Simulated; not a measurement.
# Ga4S6, a composed functional: a self-consistent calculation at fixed positions

Program: an electronic-structure code (development build), plane waves with its own PAW datasets. The cell is disordered. It was generated, and needn't be a real material.

## Input

Lengths are in Å, energies in eV and positions fractional. Keys for the starting density, mixing and convergence are left out.

```yaml
crystal:
  lattice:
    - [5.539406, 0.524872, 0.350066]
    - [1.089897, 6.494196, 0.106208]
    - [-1.139389, -0.210236, 6.583668]
  atoms:
    - { symbol: Ga, position: [0.800076, 0.831189, 0.558075] }
    - { symbol: Ga, position: [0.871696, 0.423486, 0.26993] }
    - { symbol: Ga, position: [0.619802, 0.441936, 0.858227] }
    - { symbol: Ga, position: [0.406925, 0.788515, 0.214472] }
    - { symbol: S, position: [0.377142, 0.880897, 0.791335] }
    - { symbol: S, position: [0.278749, 0.53549, 0.507388] }
    - { symbol: S, position: [0.053562, 0.246812, 0.65785] }
    - { symbol: S, position: [0.352773, 0.213658, 0.077718] }
    - { symbol: S, position: [0.914266, 0.027736, 0.041342] }
    - { symbol: S, position: [0.089328, 0.606159, 0.912055] }
kpoints:
  mp_grid: { grid: [4, 3, 3], shift: [0.0, 0.5, 0.5] }
magnetization:
  spin_polarized: false
scf:
  occupations: { method: cold, width: 0.0152 }
  lower_state_search: "off"
hamiltonian:
  pseudopotentials: { kind: paw }
  xc:
    exchange: { pbe: { weight: 1.0, kappa: 1.272, mu: 0.228 } }
    correlation: pbesol
basis:
  ecutwfc: 420
```

## Result

- Free energy: -20638.5063 eV per cell, -2063.8506 eV per atom (its zero depends on the PAW datasets)
- Energy extrapolated to zero smearing: -20638.5063 eV per cell
- Valence electrons: 88
- k-points at the start of the run: 19
- Spin: not polarised

Electrons near each atom are the smooth valence density's integral over a sphere (radii in Å: Ga 1.40, S 1.32). The spheres may overlap, only waves up to 11 Å⁻¹ are summed, and the values aren't ionic charges.

| Atom | Electrons |
|---|---|
| Ga 1 | 11.53 |
| Ga 2 | 11.60 |
| Ga 3 | 11.58 |
| Ga 4 | 11.58 |
| S 5 | 4.96 |
| S 6 | 5.02 |
| S 7 | 4.96 |
| S 8 | 4.94 |
| S 9 | 4.96 |
| S 10 | 4.99 |

Long-wave Fourier components of the smooth valence density, as its integral over the cell times exp(-iG·r), in electrons:

| h k l | d, Å | Re | Im |
|---|---|---|---|
| 0 0 1 | 6.643 | 4.68 | -1.51 |
| 0 1 0 | 6.362 | -11.7 | 8.80 |
| 1 0 0 | 5.357 | -1.00 | 7.27 |
| 1 1 0 | 4.737 | 2.11 | -13.9 |
| 0 1 -1 | 4.630 | -4.68 | -8.86 |
| 0 1 1 | 4.560 | -0.48 | -7.58 |
| 1 0 -1 | 4.397 | -5.61 | -4.62 |
| 1 1 -1 | 4.058 | 25.3 | -10.6 |
| 1 0 1 | 3.975 | -11.8 | -6.72 |
| 1 1 1 | 3.683 | -1.39 | -3.90 |
| 1 -1 0 | 3.663 | -3.59 | 2.40 |
| 0 0 2 | 3.322 | -7.81 | -1.55 |
| 1 -1 -1 | 3.294 | -12.7 | -27.2 |
| 0 2 0 | 3.181 | -0.16 | 22.5 |

This state isn't known to be the ground state.
